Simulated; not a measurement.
# SnPd2Sc, a composed functional: a self-consistent calculation at fixed positions

Program: an electronic-structure code (development build), plane waves with its own PAW datasets. The cell is strained, with displaced atoms. It was generated, and needn't be a real material.

## Input

Lengths are in Å, energies in eV and positions fractional. Keys for the starting density, mixing and convergence are left out.

```yaml
crystal:
  lattice:
    - [-0.036341, 3.169805, 3.226585]
    - [3.277101, -0.080472, 3.270717]
    - [3.274907, 3.211743, -0.078279]
  atoms:
    - { symbol: Sn, position: [0.510005, 0.49008, 0.505776] }
    - { symbol: Pd, position: [0.265271, 0.250879, 0.234809] }
    - { symbol: Pd, position: [0.733749, 0.767606, 0.759416] }
    - { symbol: Sc, position: [0.99733, 0.998792, 0.983189] }
kpoints:
  mp_grid: { grid: [3, 3, 3], shift: [0, 0, 0] }
magnetization:
  spin_polarized: false
scf:
  occupations: { method: fermi_dirac, width: 0.021 }
hamiltonian:
  pseudopotentials: { kind: paw }
  xc:
    exchange: pbe
    correlation: pbe
    exx: { coeff: 0.25, omega: 0.178 }
basis:
  ecutwfc: 420
```

## Result

The hybrid ran on the mesh above. Its free energy and density were then corrected to a 5×5×5 mesh, by adding the change that a PBE run showed between the two meshes.

- Free energy: -22118.9685 eV per cell, -5529.7421 eV per atom (its zero depends on the PAW datasets)
- Valence electrons: 61
- k-points at the start of the run: 14
- Spin: not polarised

Electrons near each atom are the smooth valence density's integral over a sphere (radii in Å: Sn 1.40, Pd 1.40, Sc 1.40). The spheres may overlap, only waves up to 11 Å⁻¹ are summed, and the values aren't ionic charges.

| Atom | Electrons |
|---|---|
| Sn 1 | 12.37 |
| Pd 2 | 17.44 |
| Pd 3 | 17.45 |
| Sc 4 | 9.52 |

Long-wave Fourier components of the smooth valence density, as the integral over the cell of the density times exp(-iG·r), in electrons:

| h k l | d, Å | Re | Im |
|---|---|---|---|
| 0 1 0 | 3.826 | -0.83 | -0.63 |
| 0 0 1 | 3.822 | -0.20 | 1.19 |
| 1 0 0 | 3.756 | -4.95 | 0.72 |
| 1 1 1 | 3.701 | -3.14 | 1.35 |
| 0 1 1 | 3.294 | -9.38 | 2.01 |
| 1 1 0 | 3.286 | -9.47 | 1.55 |
| 1 0 1 | 3.229 | -9.54 | -0.57 |
| 0 1 -1 | 2.348 | 29.5 | -1.26 |
| 1 0 -1 | 2.339 | 29.2 | -0.87 |
| 1 -1 0 | 2.320 | 28.9 | 0.36 |
| 1 2 1 | 2.314 | 28.9 | -0.90 |
| 1 1 2 | 2.292 | 28.5 | 0.33 |
| 2 1 1 | 2.261 | 28.1 | -0.52 |
| 1 1 -1 | 2.003 | -2.99 | -0.38 |

This state isn't known to be the ground state.
